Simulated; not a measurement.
# SrFe2As2, a composed functional: a self-consistent calculation at fixed positions

Program: an electronic-structure code (development build), plane waves with its own PAW datasets. The cell matches entry 9016523 of the Crystallography Open Database, at 0.991 times its volume per atom.

## Input

Lengths are in Å, energies in eV and positions fractional. Keys for the starting density, mixing and convergence are left out.

```yaml
crystal:
  lattice:
    - [-2.780579, 2.750272, 0.0]
    - [0.0, 2.750272, 6.129356]
    - [2.780579, 2.750272, 0.0]
  atoms:
    - { symbol: Sr, position: [0.0, 0.0, 0.0] }
    - { symbol: Fe, position: [0.75, 0.5, 0.25] }
    - { symbol: Fe, position: [0.25, 0.5, 0.75] }
    - { symbol: As, position: [0.6388, 0.7224, 0.6388] }
    - { symbol: As, position: [0.3612, 0.2776, 0.3612] }
kpoints:
  mp_grid: { grid: [5, 3, 5], shift: [0.5, 0.0, 0.5] }
magnetization:
  spin_polarized: false
scf:
  occupations: { method: cold, width: 0.1528 }
  lower_state_search: "off"
hamiltonian:
  pseudopotentials: { kind: paw }
  xc:
    exchange: { pbe: { weight: 1.0, kappa: 1.0, mu: 0.1691 } }
    correlation: { pbe: { weight: 1.0, beta: 0.0891 } }
basis:
  ecutwfc: 420
```

## Result

- Free energy: -22084.9374 eV per cell, -4416.9875 eV per atom (its zero depends on the PAW datasets)
- Energy extrapolated to zero smearing: -22084.9361 eV per cell
- Valence electrons: 72
- k-points at the start of the run: 24
- Spin: not polarised

Electrons near each atom are the smooth valence density's integral over a sphere (radii in Å: Sr 1.40, Fe 1.40, As 1.40). The spheres may overlap, only waves up to 11 Å⁻¹ are summed, and the values aren't ionic charges.

| Atom | Electrons |
|---|---|
| Sr 1 | 8.07 |
| Fe 2 | 15.91 |
| Fe 3 | 15.91 |
| As 4 | 14.37 |
| As 5 | 14.37 |

Long-wave Fourier components of the smooth valence density, as its integral over the cell times exp(-iG·r), in electrons:

| h k l | d, Å | Re | Im |
|---|---|---|---|
| 0 1 0 | 6.129 | -26.1 | 0.00 |
| 0 0 1 | 3.726 | -8.88 | 0.00 |
| 0 1 1 | 3.726 | -8.88 | 0.00 |
| 1 0 0 | 3.726 | -8.88 | 0.00 |
| 1 1 0 | 3.726 | -8.88 | 0.00 |
| 0 2 0 | 3.065 | 8.58 | 0.00 |
| 0 1 -1 | 2.825 | 20.9 | 0.00 |
| 0 2 1 | 2.825 | 20.9 | 0.00 |
| 1 2 0 | 2.825 | 20.9 | 0.00 |
| 1 -1 0 | 2.825 | 20.9 | 0.00 |
| 1 0 -1 | 2.781 | 1.47 | 0.00 |
| 1 1 1 | 2.750 | 1.41 | 0.00 |
| 1 1 -1 | 2.532 | 21.1 | 0.00 |
| 1 -1 -1 | 2.532 | 21.1 | 0.00 |

This state isn't known to be the ground state.
